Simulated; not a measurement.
# PdSe, PBE +U: a self-consistent calculation at fixed positions

Program: an electronic-structure code (development build), plane waves with its own PAW datasets. The cell is a known structure type with other elements put in, at an estimated volume. It was generated, and needn't be a real material.

## Input

Lengths are in Å, energies in eV and positions fractional. Keys for the starting density, mixing and convergence are left out.

```yaml
crystal:
  lattice:
    - [0.0, 2.81499843, 2.81499843]
    - [2.81499843, 0.0, 2.81499843]
    - [2.81499843, 2.81499843, 0.0]
  atoms:
    - { symbol: Pd, position: [0.0, 0.0, 0.0], spin: 1.0 }
    - { symbol: Se, position: [0.5, 0.5, 0.5] }
kpoints:
  mp_grid: { grid: [6, 6, 6], shift: [0.0, 0.0, 0.0] }
magnetization:
  spin_polarized: true
scf:
  occupations: { method: fermi_dirac, width: 0.0661 }
hamiltonian:
  pseudopotentials: { kind: paw }
  xc: pbe
  hubbard:
    sites: [{ species: Pd, l: d, u_eff: 1.18 }]
    projectors: all-electron-ortho-atomic
basis:
  ecutwfc: 420
```

## Result

- Free energy: -12441.5898 eV per cell, -6220.7949 eV per atom (its zero depends on the PAW datasets)
- Energy extrapolated to zero smearing: -12441.5757 eV per cell
- Valence electrons: 34
- k-points at the start of the run: 16
- Spin: collinear, with every site's spin moment under 0.01 μB

Electrons near each atom are the smooth valence density's integral over a sphere (radii in Å: Pd 1.40, Se 1.40). The spheres may overlap, only waves up to 11 Å⁻¹ are summed, and the values aren't ionic charges.

| Atom | Electrons |
|---|---|
| Pd 1 | 17.01 |
| Se 2 | 14.73 |

Eigenvalues of the Hubbard occupation matrices (spin up; spin down):

- Pd 1 4d: 0.82 0.82 0.99 0.99 0.99; 0.82 0.82 0.99 0.99 0.99

Long-wave Fourier components of the smooth valence density, as the integral over the cell of the density times exp(-iG·r), in electrons:

| h k l | d, Å | Re | Im |
|---|---|---|---|
| 1 1 1 | 3.251 | 0.99 | 0.00 |
| 0 0 1 | 3.251 | 0.99 | 0.00 |
| 0 1 0 | 3.251 | 0.99 | 0.00 |
| 1 0 0 | 3.251 | 0.99 | 0.00 |
| 0 1 1 | 2.815 | 21.4 | 0.00 |
| 1 0 1 | 2.815 | 21.4 | 0.00 |
| 1 1 0 | 2.815 | 21.4 | 0.00 |
| 1 1 2 | 1.990 | 15.1 | 0.00 |
| 1 -1 0 | 1.990 | 15.1 | 0.00 |
| 0 1 -1 | 1.990 | 15.1 | 0.00 |
| 1 0 -1 | 1.990 | 15.1 | 0.00 |
| 1 2 1 | 1.990 | 15.1 | 0.00 |
| 2 1 1 | 1.990 | 15.1 | 0.00 |
| 0 2 1 | 1.698 | -0.93 | 0.00 |

This state isn't known to be the ground state.
